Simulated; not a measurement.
# Cd3Te3SrGa4, r2SCAN: a self-consistent calculation at fixed positions

Program: an electronic-structure code (development build), plane waves with its own PAW datasets. The cell is a stack of two films. It was generated, and needn't be a real material.

## Input

Lengths are in Å, energies in eV and positions fractional. Keys for the starting density, mixing and convergence are left out.

```yaml
crystal:
  lattice:
    - [4.632804, 0.016098, 0.009951]
    - [0.016098, 4.618108, 0.032409]
    - [0.034741, 0.113148, 16.233514]
  atoms:
    - { symbol: Cd, position: [0.282102, 0.360154, 0.103202] }
    - { symbol: Cd, position: [0.779109, 0.889959, 0.310939] }
    - { symbol: Cd, position: [0.29993, 0.378457, 0.517354] }
    - { symbol: Te, position: [0.788644, 0.876237, 0.098759] }
    - { symbol: Te, position: [0.239476, 0.368375, 0.308906] }
    - { symbol: Te, position: [0.748871, 0.871511, 0.521561] }
    - { symbol: Sr, position: [0.223863, 0.200975, 0.924793] }
    - { symbol: Ga, position: [0.654428, 0.239876, 0.756162] }
    - { symbol: Ga, position: [0.206377, 0.709888, 0.754259] }
    - { symbol: Ga, position: [0.241868, 0.202879, 0.675922] }
    - { symbol: Ga, position: [0.67999, 0.718409, 0.843511] }
kpoints:
  mp_grid: { grid: [4, 4, 2], shift: [0.0, 0.5, 0.0] }
magnetization:
  spin_polarized: false
scf:
  occupations: { method: cold, width: 0.0195 }
  lower_state_search: "off"
hamiltonian:
  pseudopotentials: { kind: paw }
  xc: r2scan
basis:
  ecutwfc: 500
```

## Result

- Free energy: -64506.2833 eV per cell, -5864.2076 eV per atom (its zero depends on the PAW datasets)
- Energy extrapolated to zero smearing: -64506.2832 eV per cell
- Valence electrons: 170
- k-points at the start of the run: 16
- Spin: not polarised

Electrons near each atom are the smooth valence density's integral over a sphere (radii in Å: Cd 1.40, Te 1.40, Sr 1.40, Ga 1.40). The spheres may overlap, only waves up to 11 Å⁻¹ are summed, and the values aren't ionic charges.

| Atom | Electrons |
|---|---|
| Cd 1 | 18.58 |
| Cd 2 | 18.42 |
| Cd 3 | 18.53 |
| Te 4 | 13.99 |
| Te 5 | 14.01 |
| Te 6 | 13.99 |
| Sr 7 | 7.97 |
| Ga 8 | 11.97 |
| Ga 9 | 11.90 |
| Ga 10 | 12.00 |
| Ga 11 | 11.94 |

Long-wave Fourier components of the smooth valence density, as its integral over the cell times exp(-iG·r), in electrons:

| h k l | d, Å | Re | Im |
|---|---|---|---|
| 0 0 1 | 16.232 | -8.95 | 2.43 |
| 0 0 2 | 8.116 | -13.4 | -7.01 |
| 0 0 3 | 5.411 | -12.2 | -20.2 |
| 1 0 0 | 4.633 | -7.91 | -12.6 |
| 0 1 0 | 4.618 | 0.32 | -11.4 |
| 1 0 1 | 4.460 | 8.08 | -6.66 |
| 0 1 1 | 4.458 | 1.73 | 0.73 |
| 1 0 -1 | 4.450 | -5.13 | 13.1 |
| 0 1 -1 | 4.425 | -2.59 | 6.53 |
| 0 0 4 | 4.058 | 11.5 | -50.0 |
| 0 1 2 | 4.038 | -21.9 | -2.77 |
| 1 0 2 | 4.031 | -21.8 | -5.98 |
| 1 0 -2 | 4.016 | 17.0 | -5.81 |
| 0 1 -2 | 3.990 | 13.4 | -7.37 |

This state isn't known to be the ground state.
